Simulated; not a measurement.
# MgAlF4, PBE: a self-consistent calculation at fixed positions

Program: an electronic-structure code (development build), plane waves with its own PAW datasets. The cell is a crystal's, with a point defect. It was generated, and needn't be a real material.

## Input

Lengths are in Å, energies in eV and positions fractional. Keys for the starting density, mixing and convergence are left out.

```yaml
crystal:
  lattice:
    - [-0.06959, 0.029223, 3.299781]
    - [3.503128, -2.940924, 1.553262]
    - [3.628053, 3.006607, -1.696016]
  atoms:
    - { symbol: Mg, position: [0.997657, 0.992053, 0.000135] }
    - { symbol: Al, position: [0.009434, 0.495321, 0.505527] }
    - { symbol: F, position: [0.002287, 0.738597, 0.739503] }
    - { symbol: F, position: [0.997026, 0.268395, 0.26038] }
    - { symbol: F, position: [0.714189, 0.77779, 0.221] }
    - { symbol: F, position: [0.311462, 0.208857, 0.794544] }
kpoints:
  mp_grid: { grid: [6, 4, 4], shift: [0.0, 0.5, 0.0] }
magnetization:
  spin_polarized: false
scf:
  occupations: { method: fermi_dirac }
  lower_state_search: "off"
hamiltonian:
  pseudopotentials: { kind: paw }
  xc: pbe
basis:
  ecutwfc: 420
```

## Result

- Free energy: -5701.0342 eV per cell, -950.1724 eV per atom (its zero depends on the PAW datasets)
- Energy extrapolated to zero smearing: -5701.0218 eV per cell
- Valence electrons: 41
- k-points at the start of the run: 48
- Spin: not polarised

Electrons near each atom are the smooth valence density's integral over a sphere (radii in Å: Mg 1.40, Al 1.40, F 0.96). The spheres may overlap, only waves up to 11 Å⁻¹ are summed, and the values aren't ionic charges.

| Atom | Electrons |
|---|---|
| Mg 1 | 9.87 |
| Al 2 | 5.16 |
| F 3 | 6.84 |
| F 4 | 6.83 |
| F 5 | 6.83 |
| F 6 | 6.83 |

Long-wave Fourier components of the smooth valence density, as its integral over the cell times exp(-iG·r), in electrons:

| h k l | d, Å | Re | Im |
|---|---|---|---|
| 0 0 1 | 4.622 | 8.87 | -0.10 |
| 0 1 0 | 4.536 | 8.31 | 0.50 |
| 0 1 1 | 3.563 | 8.36 | 0.54 |
| 1 0 -1 | 3.041 | -5.22 | 0.47 |
| 0 1 -1 | 2.988 | 8.66 | -0.76 |
| 1 1 0 | 2.946 | -5.00 | 0.91 |
| 1 0 0 | 2.909 | 14.8 | 0.38 |
| 1 1 -1 | 2.865 | 16.4 | 0.22 |
| 0 0 2 | 2.311 | -11.0 | 0.80 |
| 1 -1 -1 | 2.284 | -5.39 | -0.23 |
| 1 0 -2 | 2.284 | -4.24 | 0.05 |
| 0 2 0 | 2.268 | -10.9 | 0.33 |
| 1 1 1 | 2.224 | -5.51 | 0.83 |
| 0 1 2 | 2.222 | 10.3 | 0.13 |

This state isn't known to be the ground state.
